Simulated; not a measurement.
# Rh4Sn4, PBEsol: a self-consistent calculation at fixed positions

Program: an electronic-structure code (development build), plane waves with its own PAW datasets. The cell is a known structure type with other elements put in, at an estimated volume. It was generated, and needn't be a real material.

## Input

Lengths are in Å, energies in eV and positions fractional. Keys for the starting density, mixing and convergence are left out.

```yaml
crystal:
  lattice:
    - [6.213592, 0.0, 0.0]
    - [0.0, 5.839776, 0.0]
    - [0.0, 0.0, 3.802919]
  atoms:
    - { symbol: Rh, position: [0.192, 0.01, 0.25] }
    - { symbol: Rh, position: [0.808, 0.99, 0.75] }
    - { symbol: Rh, position: [0.692, 0.49, 0.75] }
    - { symbol: Rh, position: [0.308, 0.51, 0.25] }
    - { symbol: Sn, position: [0.59, 0.195, 0.25] }
    - { symbol: Sn, position: [0.41, 0.805, 0.75] }
    - { symbol: Sn, position: [0.09, 0.305, 0.75] }
    - { symbol: Sn, position: [0.91, 0.695, 0.25] }
kpoints:
  mp_grid: { grid: [3, 3, 5], shift: [0.5, 0.5, 0.5] }
magnetization:
  spin_polarized: false
scf:
  occupations: { method: fermi_dirac }
  lower_state_search: "off"
hamiltonian:
  pseudopotentials: { kind: paw }
  xc: pbesol
basis:
  ecutwfc: 420
```

## Result

- Free energy: -49157.6859 eV per cell, -6144.7107 eV per atom (its zero depends on the PAW datasets)
- Energy extrapolated to zero smearing: -49157.6270 eV per cell
- Valence electrons: 124
- k-points at the start of the run: 12
- Spin: not polarised

Electrons near each atom are the smooth valence density's integral over a sphere (radii in Å: Rh 1.40, Sn 1.40). The spheres may overlap, only waves up to 11 Å⁻¹ are summed, and the values aren't ionic charges.

| Atom | Electrons |
|---|---|
| Rh 1 | 16.53 |
| Rh 2 | 16.53 |
| Rh 3 | 16.53 |
| Rh 4 | 16.53 |
| Sn 5 | 12.57 |
| Sn 6 | 12.57 |
| Sn 7 | 12.57 |
| Sn 8 | 12.57 |

Long-wave Fourier components of the smooth valence density, as the integral over the cell of the density times exp(-iG·r), in electrons:

| h k l | d, Å | Re | Im |
|---|---|---|---|
| 1 1 0 | 4.255 | 7.20 | 0.00 |
| 1 -1 0 | 4.255 | 7.20 | 0.00 |
| 1 0 1 | 3.244 | -24.1 | 0.00 |
| 1 0 -1 | 3.244 | 24.1 | 0.00 |
| 2 0 0 | 3.107 | -18.7 | 0.00 |
| 0 2 0 | 2.920 | 17.1 | 0.00 |
| 1 1 1 | 2.836 | 23.7 | 0.00 |
| 1 1 -1 | 2.836 | -23.7 | 0.00 |
| 1 -1 1 | 2.836 | -23.7 | 0.00 |
| 1 -1 -1 | 2.836 | 23.7 | 0.00 |
| 2 1 0 | 2.743 | -27.1 | 0.00 |
| 2 -1 0 | 2.743 | 27.1 | 0.00 |
| 1 2 0 | 2.643 | 5.48 | 0.00 |
| 1 -2 0 | 2.643 | -5.48 | 0.00 |

This state isn't known to be the ground state.
